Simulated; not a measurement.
# La3Os2O10, a composed functional: a self-consistent calculation at fixed positions

Program: an electronic-structure code (development build), plane waves with its own PAW datasets. The cell is strained, with displaced atoms. It was generated, and needn't be a real material.

## Input

Lengths are in Å, energies in eV and positions fractional. Keys for the starting density, mixing and convergence are left out.

```yaml
crystal:
  lattice:
    - [4.147098, 3.987297, -0.034801]
    - [4.060539, -3.901303, -0.05903]
    - [3.215371, 0.01382, -6.389476]
  atoms:
    - { symbol: La, position: [0.471418, 0.508007, 0.998638] }
    - { symbol: La, position: [0.255977, 0.778157, 0.495579] }
    - { symbol: La, position: [0.754406, 0.221277, 0.527856] }
    - { symbol: Os, position: [0.126831, 0.135836, 0.839758] }
    - { symbol: Os, position: [0.870963, 0.859214, 0.174143] }
    - { symbol: O, position: [0.875433, 0.853144, 0.906138] }
    - { symbol: O, position: [0.137207, 0.138522, 0.116843] }
    - { symbol: O, position: [0.365562, 0.916249, 0.788728] }
    - { symbol: O, position: [0.132691, 0.598907, 0.200999] }
    - { symbol: O, position: [0.617556, 0.083895, 0.224259] }
    - { symbol: O, position: [0.8928, 0.376293, 0.786025] }
    - { symbol: O, position: [0.388006, 0.368254, 0.714693] }
    - { symbol: O, position: [0.617144, 0.589879, 0.277625] }
    - { symbol: O, position: [0.16259, 0.174393, 0.522201] }
    - { symbol: O, position: [0.811529, 0.808901, 0.476417] }
kpoints:
  mp_grid: { grid: [4, 4, 3], shift: [0.5, 0.5, 0.5] }
magnetization:
  spin_polarized: false
scf:
  occupations: { method: fermi_dirac }
  lower_state_search: "off"
hamiltonian:
  pseudopotentials: { kind: paw }
  xc: { exchange: r2scan, correlation: pbesol }
basis:
  ecutwfc: 500
```

## Result

- Free energy: -47355.8432 eV per cell, -3157.0562 eV per atom (its zero depends on the PAW datasets)
- Energy extrapolated to zero smearing: -47355.7628 eV per cell
- Valence electrons: 125
- k-points at the start of the run: 24
- Spin: not polarised

Electrons near each atom are the smooth valence density's integral over a sphere (radii in Å: La 1.40, Os 1.40, O 0.95). The spheres may overlap, only waves up to 11 Å⁻¹ are summed, and the values aren't ionic charges.

| Atom | Electrons |
|---|---|
| La 1 | 8.16 |
| La 2 | 8.10 |
| La 3 | 8.15 |
| Os 4 | 15.99 |
| Os 5 | 15.61 |
| O 6 | 5.76 |
| O 7 | 5.70 |
| O 8 | 5.82 |
| O 9 | 5.72 |
| O 10 | 5.72 |
| O 11 | 5.71 |
| O 12 | 5.90 |
| O 13 | 5.77 |
| O 14 | 5.73 |
| O 15 | 5.73 |

Long-wave Fourier components of the smooth valence density, as its integral over the cell times exp(-iG·r), in electrons:

| h k l | d, Å | Re | Im |
|---|---|---|---|
| 0 0 1 | 6.352 | 5.97 | -0.15 |
| 1 0 0 | 5.412 | 14.9 | -2.03 |
| 0 1 0 | 5.295 | 15.8 | -0.76 |
| 1 0 1 | 5.043 | 22.9 | -2.15 |
| 0 1 1 | 4.979 | 22.9 | 1.60 |
| 1 1 1 | 4.070 | 21.3 | 2.45 |
| 1 -1 0 | 3.944 | 26.8 | 0.72 |
| 1 1 0 | 3.644 | 3.80 | -0.45 |
| 1 0 -1 | 3.569 | -10.3 | -2.86 |
| 0 1 -1 | 3.523 | -16.7 | -0.19 |
| 1 -1 -1 | 3.360 | 13.4 | 2.06 |
| 1 -1 1 | 3.341 | 16.8 | -1.19 |
| 1 0 2 | 3.260 | 2.98 | -0.73 |
| 0 1 2 | 3.252 | 1.52 | 3.45 |

This state isn't known to be the ground state.
